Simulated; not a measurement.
# Ca2CuO3, r2SCAN: a self-consistent calculation at fixed positions

Program: an electronic-structure code (development build), plane waves with its own PAW datasets. The cell matches entry 2002257 of the Crystallography Open Database, at 0.974 times its volume per atom.

## Input

Lengths are in Å, energies in eV and positions fractional. Keys for the starting density, mixing and convergence are left out.

```yaml
crystal:
  lattice:
    - [0.0, 0.0, 3.230941]
    - [0.0, -3.746464, 0.0]
    - [6.066813, 1.873232, -1.61547]
  atoms:
    - { symbol: Ca, position: [0.65, 0.15, 0.3] }
    - { symbol: Ca, position: [0.35, 0.85, 0.7] }
    - { symbol: Cu, position: [0.0, 0.5, 0.0] }
    - { symbol: O, position: [0.84, 0.34, 0.68] }
    - { symbol: O, position: [0.16, 0.66, 0.32] }
    - { symbol: O, position: [0.0, 0.0, 0.0] }
kpoints:
  mp_grid: { grid: [6, 5, 3], shift: [0.0, 0.5, 0.0] }
magnetization:
  spin_polarized: false
scf:
  occupations: { method: fermi_dirac }
  lower_state_search: "off"
hamiltonian:
  pseudopotentials: { kind: paw }
  xc: r2scan
basis:
  ecutwfc: 500
```

## Result

- Free energy: -11986.9635 eV per cell, -1997.8273 eV per atom (its zero depends on the PAW datasets)
- Energy extrapolated to zero smearing: -11986.9430 eV per cell
- Valence electrons: 57
- k-points at the start of the run: 46
- Spin: not polarised

Electrons near each atom are the smooth valence density's integral over a sphere (radii in Å: Ca 1.40, Cu 1.40, O 0.95). The spheres may overlap, only waves up to 11 Å⁻¹ are summed, and the values aren't ionic charges.

| Atom | Electrons |
|---|---|
| Ca 1 | 8.63 |
| Ca 2 | 8.63 |
| Cu 3 | 19.47 |
| O 4 | 5.71 |
| O 5 | 5.71 |
| O 6 | 5.78 |

Long-wave Fourier components of the smooth valence density, as its integral over the cell times exp(-iG·r), in electrons:

| h k l | d, Å | Re | Im |
|---|---|---|---|
| 0 0 1 | 6.067 | 13.2 | 0.00 |
| 0 1 0 | 3.580 | -8.28 | 0.00 |
| 0 1 -1 | 3.580 | -8.28 | 0.00 |
| 1 0 0 | 3.122 | 17.5 | 0.00 |
| 1 0 -1 | 3.122 | 17.5 | 0.00 |
| 0 0 2 | 3.033 | 3.98 | 0.00 |
| 0 1 1 | 2.748 | -11.0 | 0.00 |
| 0 1 -2 | 2.748 | -11.0 | 0.00 |
| 1 0 1 | 2.524 | 18.5 | 0.00 |
| 1 0 -2 | 2.524 | 18.5 | 0.00 |
| 1 -1 0 | 2.447 | -26.2 | 0.00 |
| 1 1 -1 | 2.447 | -26.2 | 0.00 |
| 1 -1 1 | 2.269 | -3.18 | 0.00 |
| 1 1 0 | 2.269 | -3.18 | 0.00 |

This state isn't known to be the ground state.
